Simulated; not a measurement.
# F15Mo5, PBE: a self-consistent calculation at fixed positions

Program: an electronic-structure code (development build), plane waves with its own PAW datasets. The cell is a slab in vacuum. It was generated, and needn't be a real material.

## Input

Lengths are in Å, energies in eV and positions fractional. Keys for the starting density, mixing and convergence are left out.

```yaml
crystal:
  lattice:
    - [3.977212, 0.0, 0.0]
    - [0.226876, 4.034095, 0.0]
    - [0.0, 0.0, 35.88297826]
  atoms:
    - { symbol: F, position: [0.017736, 0.491093, 0.25261482] }
    - { symbol: F, position: [0.084356, 0.502563, 0.36984678] }
    - { symbol: F, position: [0.100319, 0.41724, 0.47384312] }
    - { symbol: F, position: [0.21971, 0.368309, 0.5822149] }
    - { symbol: F, position: [0.291421, 0.385209, 0.70071002] }
    - { symbol: F, position: [0.047933, 0.982633, 0.31057539] }
    - { symbol: F, position: [0.175416, 0.902206, 0.41726899] }
    - { symbol: F, position: [0.207425, 0.898602, 0.53160727] }
    - { symbol: F, position: [0.243076, 0.91353, 0.64169011] }
    - { symbol: F, position: [0.286877, 0.823367, 0.74738518] }
    - { symbol: F, position: [0.534468, 0.976884, 0.25898978] }
    - { symbol: F, position: [0.635974, 0.984841, 0.36613538] }
    - { symbol: F, position: [0.651967, 0.972585, 0.47768437] }
    - { symbol: F, position: [0.692356, 0.903846, 0.58551867] }
    - { symbol: F, position: [0.784799, 0.839059, 0.69889459] }
    - { symbol: Mo, position: [0.989061, 0.008673, 0.25490527] }
    - { symbol: Mo, position: [0.084376, 0.023916, 0.36476539] }
    - { symbol: Mo, position: [0.160444, 0.936936, 0.47757342] }
    - { symbol: Mo, position: [0.208939, 0.918742, 0.5897018] }
    - { symbol: Mo, position: [0.323069, 0.887895, 0.69591791] }
kpoints:
  mp_grid: { grid: [5, 5, 1], shift: [0.0, 0.5, 0.0] }
magnetization:
  spin_polarized: false
scf:
  occupations: { method: fermi_dirac }
hamiltonian:
  pseudopotentials: { kind: paw }
  xc: pbe
basis:
  ecutwfc: 420
efield:
  axis: 3
  dipole_correction: true
  amplitude: -0.2
```

## Result

- Free energy: -36899.9522 eV per cell, -1844.9976 eV per atom (its zero depends on the PAW datasets)
- Energy extrapolated to zero smearing: -36899.5596 eV per cell
- Valence electrons: 175
- k-points at the start of the run: 13
- Spin: not polarised

Electrons near each atom are the smooth valence density's integral over a sphere (radii in Å: F 0.96, Mo 1.40). The spheres may overlap, only waves up to 11 Å⁻¹ are summed, and the values aren't ionic charges.

| Atom | Electrons |
|---|---|
| F 1 | 6.75 |
| F 2 | 6.76 |
| F 3 | 6.75 |
| F 4 | 6.79 |
| F 5 | 6.74 |
| F 6 | 6.77 |
| F 7 | 6.74 |
| F 8 | 6.76 |
| F 9 | 6.82 |
| F 10 | 6.69 |
| F 11 | 6.80 |
| F 12 | 6.82 |
| F 13 | 6.76 |
| F 14 | 6.78 |
| F 15 | 6.79 |
| Mo 16 | 13.07 |
| Mo 17 | 13.32 |
| Mo 18 | 12.95 |
| Mo 19 | 13.35 |
| Mo 20 | 13.29 |

Long-wave Fourier components of the smooth valence density, as the integral over the cell of the density times exp(-iG·r), in electrons:

| h k l | d, Å | Re | Im |
|---|---|---|---|
| 0 0 1 | 35.883 | -99.9 | -7.97 |
| 0 0 2 | 17.942 | -16.7 | -2.80 |
| 0 0 3 | 11.961 | 31.3 | 7.57 |
| 0 0 4 | 8.971 | 16.7 | 6.65 |
| 0 0 5 | 7.177 | -15.9 | -6.76 |
| 0 0 6 | 5.981 | -18.5 | -15.4 |
| 0 0 7 | 5.126 | 9.90 | 10.2 |
| 0 0 8 | 4.485 | 24.4 | 40.6 |
| 0 1 0 | 4.034 | 67.8 | 28.5 |
| 0 1 1 | 4.009 | -56.3 | -23.4 |
| 0 1 -1 | 4.009 | -25.1 | -7.94 |
| 0 0 9 | 3.987 | -23.1 | -74.4 |
| 1 0 0 | 3.971 | 31.7 | -51.9 |
| 1 0 1 | 3.947 | -0.67 | 5.82 |

This state isn't known to be the ground state.
